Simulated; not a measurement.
# NbPd3, PBE: a self-consistent calculation at fixed positions

Program: an electronic-structure code (development build), plane waves with its own PAW datasets. The cell is strained, with displaced atoms. It was generated, and needn't be a real material.

## Input

Lengths are in Å, energies in eV and positions fractional. Keys for the starting density, mixing and convergence are left out.

```yaml
crystal:
  lattice:
    - [0.010088, 3.865067, 0.006089]
    - [3.854847, 0.010088, 0.004787]
    - [1.927545, 1.931315, -3.949121]
  atoms:
    - { symbol: Nb, position: [0.965347, 0.016, 0.994468] }
    - { symbol: Pd, position: [0.782334, 0.282761, 0.492179] }
    - { symbol: Pd, position: [0.224689, 0.75927, 0.532532] }
    - { symbol: Pd, position: [0.522227, 0.502362, 0.980989] }
kpoints:
  mp_grid: { grid: [5, 5, 5], shift: [0.0, 0.5, 0.0] }
magnetization:
  spin_polarized: false
scf:
  occupations: { method: fermi_dirac }
  lower_state_search: "off"
hamiltonian:
  pseudopotentials: { kind: paw }
  xc: pbe
basis:
  ecutwfc: 420
```

## Result

- Free energy: -25471.9917 eV per cell, -6367.9979 eV per atom (its zero depends on the PAW datasets)
- Energy extrapolated to zero smearing: -25471.9614 eV per cell
- Valence electrons: 67
- k-points at the start of the run: 63
- Spin: not polarised

Electrons near each atom are the smooth valence density's integral over a sphere (radii in Å: Nb 1.40, Pd 1.40). The spheres may overlap, only waves up to 11 Å⁻¹ are summed, and the values aren't ionic charges.

| Atom | Electrons |
|---|---|
| Nb 1 | 11.43 |
| Pd 2 | 17.60 |
| Pd 3 | 17.61 |
| Pd 4 | 17.64 |

Long-wave Fourier components of the smooth valence density, as its integral over the cell times exp(-iG·r), in electrons:

| h k l | d, Å | Re | Im |
|---|---|---|---|
| 0 0 1 | 3.954 | -5.03 | 4.09 |
| 1 0 0 | 3.477 | -0.51 | 3.40 |
| 0 1 0 | 3.469 | -7.04 | -0.36 |
| 1 0 1 | 3.468 | -6.75 | 2.38 |
| 0 1 1 | 3.462 | -6.40 | -1.57 |
| 1 1 1 | 2.736 | -4.04 | 5.45 |
| 1 -1 0 | 2.722 | -4.84 | -1.79 |
| 1 1 0 | 2.255 | 29.7 | -3.38 |
| 1 1 2 | 2.246 | 29.5 | -3.71 |
| 1 -1 -1 | 2.243 | 29.2 | 2.31 |
| 1 -1 1 | 2.242 | 30.1 | 2.06 |
| 1 0 -1 | 2.181 | -8.87 | 2.66 |
| 0 1 -1 | 2.179 | -0.69 | 0.33 |
| 1 0 2 | 2.175 | -5.36 | 0.67 |

This state isn't known to be the ground state.
